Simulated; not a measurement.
# Tl4Hf2S6, PBE with spin-orbit coupling: a self-consistent calculation at fixed positions

Program: an electronic-structure code (development build), plane waves with its own PAW datasets. The cell is a known structure type with other elements put in, at an estimated volume. It was generated, and needn't be a real material.

## Input

Lengths are in Å, energies in eV and positions fractional. Keys for the starting density, mixing and convergence are left out.

```yaml
crystal:
  lattice:
    - [8.006202, 0.0, 0.0]
    - [0.0, 3.810663, 0.0]
    - [-1.349569, 0.0, 10.341662]
  atoms:
    - { symbol: Tl, position: [0.06445, 0.25, 0.65805] }
    - { symbol: Tl, position: [0.93555, 0.75, 0.34195] }
    - { symbol: Tl, position: [0.74973, 0.25, 0.00293] }
    - { symbol: Tl, position: [0.25027, 0.75, 0.99707] }
    - { symbol: Hf, position: [0.4096, 0.25, 0.33423] }
    - { symbol: Hf, position: [0.5904, 0.75, 0.66577] }
    - { symbol: S, position: [0.13036, 0.25, 0.19044] }
    - { symbol: S, position: [0.86964, 0.75, 0.80956] }
    - { symbol: S, position: [0.45271, 0.25, 0.78917] }
    - { symbol: S, position: [0.54729, 0.75, 0.21083] }
    - { symbol: S, position: [0.69076, 0.25, 0.51355] }
    - { symbol: S, position: [0.30924, 0.75, 0.48645] }
kpoints:
  mp_grid: { grid: [3, 5, 2], shift: [0.5, 0.0, 0.0] }
magnetization:
  noncollinear: true
  spin_orbit: true
scf:
  occupations: { method: fermi_dirac }
hamiltonian:
  pseudopotentials: { kind: paw_fr }
  xc: pbe
basis:
  ecutwfc: 420
```

## Result

- Free energy: -82823.5718 eV per cell, -6901.9643 eV per atom (its zero depends on the PAW datasets)
- Energy extrapolated to zero smearing: -82823.5706 eV per cell
- Valence electrons: 140
- k-points at the start of the run: 12
- Spin: spinor wavefunctions, with every site's spin moment under 0.01 μB

Electrons near each atom are the smooth valence density's integral over a sphere (radii in Å: Tl 1.40, Hf 1.40, S 1.32). The spheres may overlap, only waves up to 11 Å⁻¹ are summed, and the values aren't ionic charges.

| Atom | Electrons |
|---|---|
| Tl 1 | 11.16 |
| Tl 2 | 11.16 |
| Tl 3 | 11.17 |
| Tl 4 | 11.17 |
| Hf 5 | 23.76 |
| Hf 6 | 23.76 |
| S 7 | 5.29 |
| S 8 | 5.29 |
| S 9 | 5.31 |
| S 10 | 5.31 |
| S 11 | 5.36 |
| S 12 | 5.36 |

Long-wave Fourier components of the smooth valence density, as its integral over the cell times exp(-iG·r), in electrons:

| h k l | d, Å | Re | Im |
|---|---|---|---|
| 0 0 1 | 10.342 | -18.4 | 0.00 |
| 1 0 0 | 7.939 | -26.2 | 0.00 |
| 1 0 -1 | 6.732 | 31.6 | 0.00 |
| 1 0 1 | 5.937 | -6.11 | 0.00 |
| 0 0 2 | 5.171 | -15.4 | 0.00 |
| 1 0 -2 | 4.614 | -1.68 | 0.00 |
| 1 0 2 | 4.097 | 21.7 | 0.00 |
| 2 0 0 | 3.969 | 11.5 | 0.00 |
| 2 0 -1 | 3.877 | -56.3 | 0.00 |
| 0 1 1 | 3.576 | -18.8 | 0.00 |
| 0 1 -1 | 3.576 | 18.8 | 0.00 |
| 2 0 1 | 3.555 | 5.73 | 0.00 |
| 0 0 3 | 3.447 | 52.2 | 0.00 |
| 1 1 0 | 3.435 | -11.2 | 0.00 |

This state isn't known to be the ground state.
